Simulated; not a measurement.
# Cr10Si6, r2SCAN +U: a self-consistent calculation at fixed positions

Program: an electronic-structure code (development build), plane waves with its own PAW datasets. The cell matches entry 1527284 of the Crystallography Open Database, at 0.960 times its volume per atom.

## Input

Lengths are in Å, energies in eV and positions fractional. Keys for the starting density, mixing and convergence are left out.

```yaml
crystal:
  lattice:
    - [-4.52362551, 4.52362551, 2.28697141]
    - [4.52362551, -4.52362551, 2.28697141]
    - [4.52362551, 4.52362551, -2.28697141]
  atoms:
    - { symbol: Cr, position: [0.75, 0.25, 0.5] }
    - { symbol: Cr, position: [0.25, 0.75, 0.5] }
    - { symbol: Si, position: [0.25, 0.25, 0.0] }
    - { symbol: Si, position: [0.75, 0.75, 0.0] }
    - { symbol: Cr, position: [0.224, 0.075, 0.299] }
    - { symbol: Cr, position: [0.075, 0.776, 0.851] }
    - { symbol: Cr, position: [0.776, 0.925, 0.701] }
    - { symbol: Cr, position: [0.925, 0.224, 0.149] }
    - { symbol: Cr, position: [0.276, 0.575, 0.851] }
    - { symbol: Cr, position: [0.425, 0.276, 0.701] }
    - { symbol: Cr, position: [0.724, 0.425, 0.149] }
    - { symbol: Cr, position: [0.575, 0.724, 0.299] }
    - { symbol: Si, position: [0.665, 0.165, 0.83] }
    - { symbol: Si, position: [0.165, 0.335, 0.5] }
    - { symbol: Si, position: [0.335, 0.835, 0.17] }
    - { symbol: Si, position: [0.835, 0.665, 0.5] }
kpoints:
  mp_grid: { grid: [5, 5, 3], shift: [0.5, 0.5, 0.0] }
magnetization:
  spin_polarized: false
scf:
  occupations: { method: fermi_dirac }
  lower_state_search: "off"
hamiltonian:
  pseudopotentials: { kind: paw }
  xc: r2scan
  hubbard:
    projectors: all-electron-ortho-atomic
    sites: [{ species: Cr, l: d, u_eff: 6.37 }]
basis:
  ecutwfc: 500
```

## Result

- Free energy: -37593.5473 eV per cell, -2349.5967 eV per atom (its zero depends on the PAW datasets)
- Energy extrapolated to zero smearing: -37593.4419 eV per cell
- Valence electrons: 164
- k-points at the start of the run: 24
- Spin: not polarised

Electrons near each atom are the smooth valence density's integral over a sphere (radii in Å: Cr 1.40, Si 1.40). The spheres may overlap, only waves up to 11 Å⁻¹ are summed, and the values aren't ionic charges.

| Atom | Electrons |
|---|---|
| Cr 1 | 14.21 |
| Cr 2 | 14.21 |
| Si 3 | 4.44 |
| Si 4 | 4.44 |
| Cr 5 | 13.89 |
| Cr 6 | 13.90 |
| Cr 7 | 13.89 |
| Cr 8 | 13.90 |
| Cr 9 | 13.90 |
| Cr 10 | 13.89 |
| Cr 11 | 13.90 |
| Cr 12 | 13.89 |
| Si 13 | 4.08 |
| Si 14 | 4.08 |
| Si 15 | 4.08 |
| Si 16 | 4.08 |

Eigenvalues of the Hubbard occupation matrices (for one spin):

- Cr 1 3d: 0.29 0.29 0.51 0.80 0.81
- Cr 2 3d: 0.29 0.29 0.51 0.80 0.81
- Cr 5 3d: 0.17 0.27 0.48 0.85 0.86
- Cr 6 3d: 0.17 0.27 0.48 0.85 0.86
- Cr 7 3d: 0.17 0.27 0.48 0.85 0.86
- Cr 8 3d: 0.17 0.27 0.48 0.85 0.86
- Cr 9 3d: 0.17 0.27 0.48 0.85 0.86
- Cr 10 3d: 0.17 0.27 0.48 0.85 0.86
- Cr 11 3d: 0.17 0.27 0.48 0.85 0.86
- Cr 12 3d: 0.17 0.27 0.48 0.85 0.86

Long-wave Fourier components of the smooth valence density, as its integral over the cell times exp(-iG·r), in electrons:

| h k l | d, Å | Re | Im |
|---|---|---|---|
| 0 0 1 | 6.397 | -7.86 | 0.00 |
| 1 -1 0 | 6.397 | -7.87 | 0.00 |
| 1 -1 1 | 4.524 | 6.98 | 0.00 |
| 1 -1 -1 | 4.524 | 6.98 | 0.00 |
| 0 0 2 | 3.199 | -20.2 | 0.00 |
| 2 -2 0 | 3.199 | -20.2 | 0.00 |
| 0 1 1 | 3.030 | -21.4 | 0.00 |
| 0 1 -2 | 3.030 | 21.4 | 0.00 |
| 1 0 1 | 3.030 | 21.4 | 0.00 |
| 1 0 -2 | 3.030 | -21.4 | 0.00 |
| 1 -2 0 | 3.030 | 21.4 | 0.00 |
| 1 -2 1 | 3.030 | -21.4 | 0.00 |
| 2 -1 0 | 3.030 | -21.4 | 0.00 |
| 2 -1 -1 | 3.030 | 21.4 | 0.00 |

A later search on this cell and these settings reached a state 145 meV per atom lower, so the state above isn't the ground state.
